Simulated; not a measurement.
# SeCs2Br6, PBE: a self-consistent calculation at fixed positions

Program: an electronic-structure code (development build), plane waves with its own PAW datasets. The cell is a known structure type with other elements put in, then strained and with its atoms displaced. It was generated, and needn't be a real material.

## Input

Lengths are in Å, energies in eV and positions fractional. Keys for the starting density, mixing and convergence are left out.

```yaml
crystal:
  lattice:
    - [0.00038, 5.149367, 5.149378]
    - [5.149694, 7.9e-05, 5.149679]
    - [5.149805, 5.14978, -3.3e-05]
  atoms:
    - { symbol: Se, position: [0.003703, 0.010556, 0.009955] }
    - { symbol: Cs, position: [0.25169, 0.217119, 0.247308] }
    - { symbol: Cs, position: [0.719107, 0.724082, 0.759143] }
    - { symbol: Br, position: [0.72949, 0.278288, 0.171285] }
    - { symbol: Br, position: [0.256525, 0.753862, 0.264238] }
    - { symbol: Br, position: [0.19447, 0.747451, 0.82946] }
    - { symbol: Br, position: [0.806067, 0.233441, 0.704801] }
    - { symbol: Br, position: [0.218377, 0.183891, 0.789003] }
    - { symbol: Br, position: [0.772763, 0.806796, 0.243694] }
kpoints:
  mp_grid: { grid: [3, 3, 3], shift: [0.0, 0.0, 0.0] }
magnetization:
  spin_polarized: false
scf:
  occupations: { method: fermi_dirac }
  lower_state_search: "off"
hamiltonian:
  pseudopotentials: { kind: paw }
  xc: pbe
basis:
  ecutwfc: 420
```

## Result

- Free energy: -33512.7628 eV per cell, -3723.6403 eV per atom (its zero depends on the PAW datasets)
- Energy extrapolated to zero smearing: -33512.7617 eV per cell
- Valence electrons: 76
- k-points at the start of the run: 14
- Spin: not polarised

Electrons near each atom are the smooth valence density's integral over a sphere (radii in Å: Se 1.40, Cs 1.40, Br 1.40). The spheres may overlap, only waves up to 11 Å⁻¹ are summed, and the values aren't ionic charges.

| Atom | Electrons |
|---|---|
| Se 1 | 15.88 |
| Cs 2 | 6.72 |
| Cs 3 | 6.73 |
| Br 4 | 6.26 |
| Br 5 | 6.08 |
| Br 6 | 6.24 |
| Br 7 | 6.10 |
| Br 8 | 6.58 |
| Br 9 | 6.33 |

Long-wave Fourier components of the smooth valence density, as its integral over the cell times exp(-iG·r), in electrons:

| h k l | d, Å | Re | Im |
|---|---|---|---|
| 0 0 1 | 5.946 | 19.4 | -1.33 |
| 1 1 1 | 5.946 | 21.1 | -1.48 |
| 0 1 0 | 5.946 | 18.2 | -0.51 |
| 1 0 0 | 5.946 | 17.5 | -0.34 |
| 0 1 1 | 5.150 | 12.2 | -2.27 |
| 1 1 0 | 5.149 | 13.6 | -4.96 |
| 1 0 1 | 5.149 | 11.0 | 0.48 |
| 1 1 2 | 3.642 | 14.2 | -2.83 |
| 0 1 -1 | 3.641 | 12.0 | 0.73 |
| 1 2 1 | 3.641 | 13.8 | 0.38 |
| 1 0 -1 | 3.641 | 13.5 | -3.18 |
| 2 1 1 | 3.641 | 12.5 | 5.69 |
| 1 -1 0 | 3.641 | 12.9 | -0.92 |
| 1 0 2 | 3.105 | 17.6 | -0.71 |

This state isn't known to be the ground state.
